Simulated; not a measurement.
# SbPb2, PBE: a self-consistent calculation at fixed positions

Program: an electronic-structure code (development build), plane waves with its own PAW datasets. The cell is a crystal's, with a point defect. It was generated, and needn't be a real material.

## Input

Lengths are in Å, energies in eV and positions fractional. Keys for the starting density, mixing and convergence are left out.

```yaml
crystal:
  lattice:
    - [1.966791, 3.576909, 0.057496]
    - [-2.024871, 3.610442, 0.096998]
    - [-0.063392, -2.208924, 8.304715]
  atoms:
    - { symbol: Sb, position: [0.489489, 0.483611, 0.50564] }
    - { symbol: Pb, position: [0.140669, 0.101826, 0.342318] }
    - { symbol: Pb, position: [0.890188, 0.902752, 0.659435] }
kpoints:
  mp_grid: { grid: [5, 5, 2], shift: [0.5, 0.5, 0.5] }
magnetization:
  spin_polarized: false
scf:
  occupations: { method: fermi_dirac }
  lower_state_search: "off"
hamiltonian:
  pseudopotentials: { kind: paw }
  xc: pbe
basis:
  ecutwfc: 420
```

## Result

- Free energy: -30293.0169 eV per cell, -10097.6723 eV per atom (its zero depends on the PAW datasets)
- Energy extrapolated to zero smearing: -30292.9739 eV per cell
- Valence electrons: 43
- k-points at the start of the run: 25
- Spin: not polarised

Electrons near each atom are the smooth valence density's integral over a sphere (radii in Å: Sb 1.40, Pb 1.40). The spheres may overlap, only waves up to 11 Å⁻¹ are summed, and the values aren't ionic charges.

| Atom | Electrons |
|---|---|
| Sb 1 | 13.67 |
| Pb 2 | 12.23 |
| Pb 3 | 12.31 |

Long-wave Fourier components of the smooth valence density, as its integral over the cell times exp(-iG·r), in electrons:

| h k l | d, Å | Re | Im |
|---|---|---|---|
| 0 0 1 | 8.349 | -27.6 | 0.57 |
| 0 0 2 | 4.175 | 3.08 | -0.69 |
| 1 1 -1 | 3.533 | 2.99 | -3.40 |
| 0 1 0 | 3.496 | 4.07 | -1.22 |
| 1 1 0 | 3.492 | 12.6 | 1.42 |
| 1 0 0 | 3.434 | 2.09 | -1.80 |
| 0 1 -1 | 3.348 | 10.5 | 1.34 |
| 1 0 -1 | 3.336 | 13.1 | 0.68 |
| 0 1 1 | 3.114 | -5.33 | 0.91 |
| 1 1 -2 | 3.058 | -5.84 | 3.62 |
| 1 0 1 | 3.037 | -5.76 | 1.78 |
| 1 1 1 | 2.981 | -22.3 | 0.38 |
| 1 0 -2 | 2.844 | -21.6 | -0.04 |
| 0 1 -2 | 2.825 | -20.5 | -1.43 |

This state isn't known to be the ground state.
